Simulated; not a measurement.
# Rh3Si4, PBE: a self-consistent calculation at fixed positions

Program: an electronic-structure code (development build), plane waves with its own PAW datasets. The cell is a crystal's, with a point defect. It was generated, and needn't be a real material.

## Input

Lengths are in Å, energies in eV and positions fractional. Keys for the starting density, mixing and convergence are left out.

```yaml
crystal:
  lattice:
    - [4.573222, 0.103288, 0.011672]
    - [0.102838, 4.6993, 0.092242]
    - [2.17424, 0.149345, 4.903061]
  atoms:
    - { symbol: Rh, position: [0.213319, 0.862749, 0.090962] }
    - { symbol: Rh, position: [0.290926, 0.36025, 0.369713] }
    - { symbol: Rh, position: [0.705275, 0.6635, 0.622402] }
    - { symbol: Si, position: [0.206573, 0.854686, 0.642829] }
    - { symbol: Si, position: [0.3197, 0.361654, 0.906914] }
    - { symbol: Si, position: [0.759661, 0.176058, 0.416681] }
    - { symbol: Si, position: [0.728552, 0.641835, 0.121979] }
kpoints:
  mp_grid: { grid: [4, 4, 4], shift: [0.5, 0.0, 0.0] }
magnetization:
  spin_polarized: false
scf:
  occupations: { method: fermi_dirac }
  lower_state_search: "off"
hamiltonian:
  pseudopotentials: { kind: paw }
  xc: pbe
basis:
  ecutwfc: 420
```

## Result

- Free energy: -21754.8473 eV per cell, -3107.8353 eV per atom (its zero depends on the PAW datasets)
- Energy extrapolated to zero smearing: -21754.7957 eV per cell
- Valence electrons: 67
- k-points at the start of the run: 32
- Spin: not polarised

Electrons near each atom are the smooth valence density's integral over a sphere (radii in Å: Rh 1.40, Si 1.40). The spheres may overlap, only waves up to 11 Å⁻¹ are summed, and the values aren't ionic charges.

| Atom | Electrons |
|---|---|
| Rh 1 | 16.55 |
| Rh 2 | 16.59 |
| Rh 3 | 16.63 |
| Si 4 | 3.52 |
| Si 5 | 3.64 |
| Si 6 | 3.56 |
| Si 7 | 3.56 |

Long-wave Fourier components of the smooth valence density, as its integral over the cell times exp(-iG·r), in electrons:

| h k l | d, Å | Re | Im |
|---|---|---|---|
| 0 0 1 | 4.895 | -7.71 | -7.77 |
| 0 1 0 | 4.693 | -7.50 | 11.5 |
| 1 0 0 | 4.175 | -4.51 | -12.7 |
| 1 0 1 | 4.106 | -14.0 | -13.4 |
| 0 1 1 | 3.457 | 4.49 | 4.42 |
| 0 1 -1 | 3.322 | 22.2 | 9.00 |
| 1 1 1 | 3.182 | 24.7 | -9.75 |
| 1 1 0 | 3.158 | -3.21 | -3.99 |
| 1 -1 0 | 3.082 | 14.4 | -7.69 |
| 1 -1 1 | 3.006 | -15.9 | -5.10 |
| 1 0 -1 | 2.683 | 21.8 | -7.23 |
| 1 0 2 | 2.628 | 10.7 | -4.74 |
| 0 0 2 | 2.447 | 3.66 | -8.06 |
| 1 1 2 | 2.353 | -13.9 | -7.83 |

This state isn't known to be the ground state.
